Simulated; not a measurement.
# BO6Li2Cd2, r2SCAN: a self-consistent calculation at fixed positions

Program: an electronic-structure code (development build), plane waves with its own PAW datasets. The cell is a crystal's, with a point defect. It was generated, and needn't be a real material.

## Input

Lengths are in Å, energies in eV and positions fractional. Keys for the starting density, mixing and convergence are left out.

```yaml
crystal:
  lattice:
    - [2.196658, 4.251022, 2.755788]
    - [6.395347, 0.137251, 0.064961]
    - [-0.087416, 0.044158, -5.330873]
  atoms:
    - { symbol: B, position: [0.202318, 0.734806, 0.938631] }
    - { symbol: O, position: [0.37157, 0.815837, 0.857199] }
    - { symbol: O, position: [0.634834, 0.184098, 0.141911] }
    - { symbol: O, position: [0.266895, 0.698566, 0.215534] }
    - { symbol: O, position: [0.732109, 0.296304, 0.778725] }
    - { symbol: Li, position: [0.428202, 0.333721, 0.362179] }
    - { symbol: Li, position: [0.574565, 0.664759, 0.642989] }
    - { symbol: Cd, position: [0.153622, 0.23521, 0.742014] }
    - { symbol: Cd, position: [0.848366, 0.764206, 0.257945] }
    - { symbol: O, position: [0.038139, 0.323557, 0.292786] }
    - { symbol: O, position: [0.959178, 0.67319, 0.72155] }
kpoints:
  mp_grid: { grid: [4, 3, 4], shift: [0.5, 0.5, 0.0] }
magnetization:
  spin_polarized: false
scf:
  occupations: { method: fermi_dirac, width: 0.0896 }
  lower_state_search: "off"
hamiltonian:
  pseudopotentials: { kind: paw }
  xc: r2scan
total_charge: -1
basis:
  ecutwfc: 500
```

## Result

- Free energy: -20507.1683 eV per cell, -1864.2880 eV per atom (its zero depends on the PAW datasets)
- Energy extrapolated to zero smearing: -20507.0851 eV per cell
- Valence electrons: 86
- k-points at the start of the run: 24
- Spin: not polarised

Electrons near each atom are the smooth valence density's integral over a sphere (radii in Å: B 1.15, O 0.95, Li 1.40, Cd 1.40). The spheres may overlap, only waves up to 11 Å⁻¹ are summed, and the values aren't ionic charges.

| Atom | Electrons |
|---|---|
| B 1 | 4.81 |
| O 2 | 5.82 |
| O 3 | 5.45 |
| O 4 | 5.93 |
| O 5 | 5.43 |
| Li 6 | 3.44 |
| Li 7 | 3.44 |
| Cd 8 | 18.67 |
| Cd 9 | 18.63 |
| O 10 | 5.46 |
| O 11 | 5.80 |

Long-wave Fourier components of the smooth valence density, as its integral over the cell times exp(-iG·r), in electrons:

| h k l | d, Å | Re | Im |
|---|---|---|---|
| 0 1 0 | 5.649 | -3.54 | 1.99 |
| 1 1 0 | 4.562 | -15.2 | 0.80 |
| 1 0 -1 | 4.523 | -24.0 | -1.53 |
| 0 0 1 | 4.494 | 3.70 | 0.87 |
| 1 0 0 | 4.226 | 16.9 | -1.56 |
| 1 1 -1 | 4.108 | -16.7 | 0.79 |
| 0 1 1 | 3.998 | 25.0 | 2.13 |
| 0 1 -1 | 3.175 | -14.9 | 1.78 |
| 1 -1 -1 | 3.144 | -5.92 | 0.03 |
| 1 2 0 | 3.119 | -15.6 | 0.72 |
| 0 2 0 | 2.824 | -46.0 | -0.76 |
| 1 -1 0 | 2.810 | 6.52 | -0.18 |
| 2 1 -1 | 2.760 | 21.5 | -0.29 |
| 1 2 -1 | 2.749 | 8.51 | 0.15 |

This state isn't known to be the ground state.
